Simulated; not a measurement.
# Mg4F4H4Li4, a composed functional: a self-consistent calculation at fixed positions

Program: an electronic-structure code (development build), plane waves with its own PAW datasets. The cell is a known structure type with other elements put in, at an estimated volume. It was generated, and needn't be a real material.

## Input

Lengths are in Å, energies in eV and positions fractional. Keys for the starting density, mixing and convergence are left out.

```yaml
crystal:
  lattice:
    - [10.540517, 0.0, 0.0]
    - [0.0, 3.196836, 0.0]
    - [0.0, 0.0, 4.865542]
  atoms:
    - { symbol: Mg, position: [0.1322, 0.75, 0.5109] }
    - { symbol: Mg, position: [0.3678, 0.25, 0.0109] }
    - { symbol: Mg, position: [0.6322, 0.75, 0.9891] }
    - { symbol: Mg, position: [0.8678, 0.25, 0.4891] }
    - { symbol: F, position: [0.4517, 0.75, 0.7816] }
    - { symbol: F, position: [0.0483, 0.25, 0.2816] }
    - { symbol: F, position: [0.9517, 0.75, 0.7184] }
    - { symbol: F, position: [0.5483, 0.25, 0.2184] }
    - { symbol: H, position: [0.9247, 0.75, 0.916] }
    - { symbol: H, position: [0.5753, 0.25, 0.416] }
    - { symbol: H, position: [0.4247, 0.75, 0.584] }
    - { symbol: H, position: [0.0753, 0.25, 0.084] }
    - { symbol: Li, position: [0.2047, 0.25, 0.7473] }
    - { symbol: Li, position: [0.2953, 0.75, 0.2473] }
    - { symbol: Li, position: [0.7047, 0.25, 0.7527] }
    - { symbol: Li, position: [0.7953, 0.75, 0.2527] }
kpoints:
  mp_grid: { grid: [2, 6, 4], shift: [0.0, 0.5, 0.0] }
magnetization:
  spin_polarized: false
scf:
  occupations: { method: cold, width: 0.1149 }
  lower_state_search: "off"
hamiltonian:
  pseudopotentials: { kind: paw }
  xc: { exchange: { b88: 0.4, pbe: 0.6 }, correlation: pbe }
basis:
  ecutwfc: 420
```

## Result

- Free energy: -11802.1113 eV per cell, -737.6320 eV per atom (its zero depends on the PAW datasets)
- Energy extrapolated to zero smearing: -11802.1129 eV per cell
- Valence electrons: 84
- k-points at the start of the run: 18
- Spin: not polarised

Electrons near each atom are the smooth valence density's integral over a sphere (radii in Å: Mg 1.40, F 0.96, H 0.66, Li 1.40). The spheres may overlap, only waves up to 11 Å⁻¹ are summed, and the values aren't ionic charges.

| Atom | Electrons |
|---|---|
| Mg 1 | 9.35 |
| Mg 2 | 9.35 |
| Mg 3 | 9.35 |
| Mg 4 | 9.35 |
| F 5 | 6.87 |
| F 6 | 6.87 |
| F 7 | 6.87 |
| F 8 | 6.87 |
| H 9 | 0.92 |
| H 10 | 0.92 |
| H 11 | 0.92 |
| H 12 | 0.92 |
| Li 13 | 3.26 |
| Li 14 | 3.26 |
| Li 15 | 3.26 |
| Li 16 | 3.26 |

Long-wave Fourier components of the smooth valence density, as its integral over the cell times exp(-iG·r), in electrons:

| h k l | d, Å | Re | Im |
|---|---|---|---|
| 2 0 0 | 5.270 | 10.8 | 0.00 |
| 1 0 1 | 4.418 | -24.3 | 0.00 |
| 1 0 -1 | 4.418 | -24.3 | 0.00 |
| 2 0 1 | 3.575 | -6.99 | 0.00 |
| 2 0 -1 | 3.575 | 6.99 | 0.00 |
| 3 0 1 | 2.849 | 19.8 | 0.00 |
| 3 0 -1 | 2.849 | 19.8 | 0.00 |
| 2 1 0 | 2.733 | 9.91 | 0.00 |
| 2 -1 0 | 2.733 | -9.91 | 0.00 |
| 0 1 1 | 2.672 | -15.9 | 0.00 |
| 0 1 -1 | 2.672 | 15.9 | 0.00 |
| 4 0 0 | 2.635 | -16.8 | 0.00 |
| 1 1 1 | 2.590 | -18.9 | 0.00 |
| 1 1 -1 | 2.590 | -18.9 | 0.00 |

This state isn't known to be the ground state.
